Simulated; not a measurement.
# ZrS, r2SCAN0: a self-consistent calculation at fixed positions

Program: an electronic-structure code (development build), plane waves with its own PAW datasets. The cell is strained, with displaced atoms. It was generated, and needn't be a real material.

## Input

Lengths are in Å, energies in eV and positions fractional. Keys for the starting density, mixing and convergence are left out.

```yaml
crystal:
  lattice:
    - [-0.013963, 2.529971, 2.713175]
    - [2.619939, -0.060135, 2.759347]
    - [2.628905, 2.585109, -0.069101]
  atoms:
    - { symbol: Zr, position: [0.015619, 0.047963, 0.935674] }
    - { symbol: S, position: [0.51199, 0.448246, 0.453443] }
kpoints:
  mp_grid: { grid: [4, 4, 4], shift: [0, 0, 0] }
magnetization:
  spin_polarized: false
scf:
  occupations: { method: gaussian, width: 0.0141 }
hamiltonian:
  pseudopotentials: { kind: paw }
  xc: r2scan0
basis:
  ecutwfc: 500
```

## Result

The hybrid ran on the mesh above. Its free energy and density were then corrected to a 6×6×6 mesh, by adding the change that an r2SCAN run showed between the two meshes.

- Free energy: -5102.6260 eV per cell, -2551.3130 eV per atom (its zero depends on the PAW datasets)
- Valence electrons: 18
- k-points at the start of the run: 36
- Spin: not polarised

Electrons near each atom are the smooth valence density's integral over a sphere (radii in Å: Zr 1.40, S 1.32). The spheres may overlap, only waves up to 11 Å⁻¹ are summed, and the values aren't ionic charges.

| Atom | Electrons |
|---|---|
| Zr 1 | 10.08 |
| S 2 | 5.69 |

Long-wave Fourier components of the smooth valence density, as its integral over the cell times exp(-iG·r), in electrons:

| h k l | d, Å | Re | Im |
|---|---|---|---|
| 0 0 1 | 3.121 | 2.93 | 1.61 |
| 0 1 0 | 3.108 | 3.19 | -2.81 |
| 1 0 0 | 3.038 | 3.22 | -0.38 |
| 1 1 1 | 3.017 | 3.64 | -1.42 |
| 1 1 0 | 2.769 | 7.11 | -1.55 |
| 0 1 1 | 2.631 | 6.56 | 1.66 |
| 1 0 1 | 2.586 | 6.46 | 1.87 |
| 0 1 -1 | 1.932 | 2.91 | -1.85 |
| 1 0 -1 | 1.916 | 3.09 | -1.60 |
| 1 2 1 | 1.899 | 3.08 | -0.32 |
| 2 1 1 | 1.851 | 3.11 | 0.00 |
| 1 -1 0 | 1.846 | 3.04 | 0.30 |
| 1 1 2 | 1.842 | 2.72 | 1.42 |
| 1 1 -1 | 1.675 | 1.30 | -1.42 |

This state isn't known to be the ground state.
